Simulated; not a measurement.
# RbCd4As3, a composed functional: a self-consistent calculation at fixed positions

Program: an electronic-structure code (development build), plane waves with its own PAW datasets. The cell is a known structure type with other elements put in, then strained and with its atoms displaced. It was generated, and needn't be a real material.

## Input

Lengths are in Å, energies in eV and positions fractional. Keys for the starting density, mixing and convergence are left out.

```yaml
crystal:
  lattice:
    - [4.542386, -0.020706, -0.000712]
    - [-0.020706, 4.527788, -0.004738]
    - [-0.001768, -0.011761, 11.30168]
  atoms:
    - { symbol: Rb, position: [0.950107, 0.975891, 0.489451] }
    - { symbol: Cd, position: [0.97321, 0.497184, 0.185242] }
    - { symbol: Cd, position: [0.499325, 0.977795, 0.137472] }
    - { symbol: Cd, position: [0.973648, 0.520822, 0.835913] }
    - { symbol: Cd, position: [0.409209, 0.013935, 0.854414] }
    - { symbol: As, position: [0.519738, 0.512591, 0.29755] }
    - { symbol: As, position: [0.541064, 0.500525, 0.714793] }
    - { symbol: As, position: [0.012827, 0.993583, 0.004904] }
kpoints:
  mp_grid: { grid: [3, 3, 1], shift: [0, 0, 0] }
magnetization:
  spin_polarized: false
scf:
  occupations: { method: fermi_dirac }
hamiltonian:
  pseudopotentials: { kind: paw }
  xc: { exchange: pbesol, correlation: pbesol, exx: { coeff: 0.43 } }
basis:
  ecutwfc: 420
```

## Result

The hybrid ran on the mesh above. Its free energy and density were then corrected to a 4×4×2 mesh, by adding the change that a PBEsol run showed between the two meshes.

- Free energy: -50649.6645 eV per cell, -6331.2081 eV per atom (its zero depends on the PAW datasets)
- Valence electrons: 134
- k-points at the start of the run: 5
- Spin: not polarised

Electrons near each atom are the smooth valence density's integral over a sphere (radii in Å: Rb 1.40, Cd 1.40, As 1.40). The spheres may overlap, only waves up to 11 Å⁻¹ are summed, and the values aren't ionic charges.

| Atom | Electrons |
|---|---|
| Rb 1 | 7.44 |
| Cd 2 | 18.75 |
| Cd 3 | 18.69 |
| Cd 4 | 18.78 |
| Cd 5 | 18.75 |
| As 6 | 14.06 |
| As 7 | 14.06 |
| As 8 | 14.15 |

Long-wave Fourier components of the smooth valence density, as its integral over the cell times exp(-iG·r), in electrons:

| h k l | d, Å | Re | Im |
|---|---|---|---|
| 0 0 1 | 11.302 | 40.6 | -1.25 |
| 0 0 2 | 5.651 | -30.7 | 4.24 |
| 1 0 0 | 4.542 | -4.25 | 2.13 |
| 0 1 0 | 4.528 | -6.66 | 5.17 |
| 1 0 -1 | 4.215 | 3.00 | -6.71 |
| 1 0 1 | 4.214 | 14.0 | -6.95 |
| 0 1 -1 | 4.206 | 16.4 | 0.26 |
| 0 1 1 | 4.200 | 19.8 | 1.50 |
| 0 0 3 | 3.767 | -34.3 | -0.08 |
| 1 0 -2 | 3.541 | 15.9 | -7.11 |
| 1 0 2 | 3.540 | 30.9 | -0.72 |
| 0 1 -2 | 3.537 | 45.4 | 3.64 |
| 0 1 2 | 3.530 | 47.0 | -4.22 |
| 1 -1 0 | 3.221 | -16.7 | -16.7 |

This state isn't known to be the ground state.
